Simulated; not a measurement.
# Ti2N2Br2, PBE: a self-consistent calculation at fixed positions

Program: an electronic-structure code (development build), plane waves with its own PAW datasets. The cell is strained, with displaced atoms. It was generated, and needn't be a real material.

## Input

Lengths are in Å, energies in eV and positions fractional. Keys for the starting density, mixing and convergence are left out.

```yaml
crystal:
  lattice:
    - [3.83943, 0.003051, 0.000542]
    - [0.002602, 3.27033, 0.002707]
    - [0.00115, 0.006736, 8.153935]
  atoms:
    - { symbol: Ti, position: [0.978513, 0.512222, 0.078385] }
    - { symbol: Ti, position: [0.513567, 0.983096, 0.916966] }
    - { symbol: "N", position: [0.98549, 0.989686, 0.936762] }
    - { symbol: "N", position: [0.496375, 0.489353, 0.029401] }
    - { symbol: Br, position: [0.985776, 0.997177, 0.316941] }
    - { symbol: Br, position: [0.526179, 0.527204, 0.663122] }
kpoints:
  mp_grid: { grid: [5, 6, 3], shift: [0.5, 0.5, 0.5] }
magnetization:
  spin_polarized: true
  magnetic_field: 73.03
scf:
  occupations: { method: fermi_dirac, width: 0.0762 }
hamiltonian:
  pseudopotentials: { kind: paw }
  xc: pbe
basis:
  ecutwfc: 420
```

## Result

- Free energy: -11341.0906 eV per cell, -1890.1818 eV per atom (its zero depends on the PAW datasets)
- Energy extrapolated to zero smearing: -11341.0904 eV per cell
- Valence electrons: 48
- k-points at the start of the run: 45
- Spin: collinear, with every site's spin moment under 0.01 μB

Electrons near each atom are the smooth valence density's integral over a sphere (radii in Å: Ti 1.40, N 1.02, Br 1.40). The spheres may overlap, only waves up to 11 Å⁻¹ are summed, and the values aren't ionic charges.

| Atom | Electrons |
|---|---|
| Ti 1 | 11.85 |
| Ti 2 | 12.30 |
| N 3 | 5.10 |
| N 4 | 5.20 |
| Br 5 | 6.14 |
| Br 6 | 6.11 |

Long-wave Fourier components of the smooth valence density, as the integral over the cell of the density times exp(-iG·r), in electrons:

| h k l | d, Å | Re | Im |
|---|---|---|---|
| 0 0 1 | 8.154 | 22.5 | 0.94 |
| 0 0 2 | 4.077 | 11.1 | 1.06 |
| 1 0 0 | 3.839 | -0.05 | 3.21 |
| 1 0 1 | 3.474 | 0.00 | -10.4 |
| 1 0 -1 | 3.473 | 0.40 | 13.2 |
| 0 1 0 | 3.270 | 0.02 | 2.06 |
| 0 1 1 | 3.037 | -0.66 | 4.73 |
| 0 1 -1 | 3.034 | 0.62 | -2.96 |
| 1 0 2 | 2.796 | -0.79 | -3.51 |
| 1 0 -2 | 2.795 | -1.19 | 4.76 |
| 0 0 3 | 2.718 | 9.25 | 2.22 |
| 0 1 2 | 2.553 | -1.57 | 17.5 |
| 0 1 -2 | 2.549 | -1.31 | -16.6 |
| 1 1 0 | 2.492 | -2.88 | -0.17 |

This state isn't known to be the ground state.
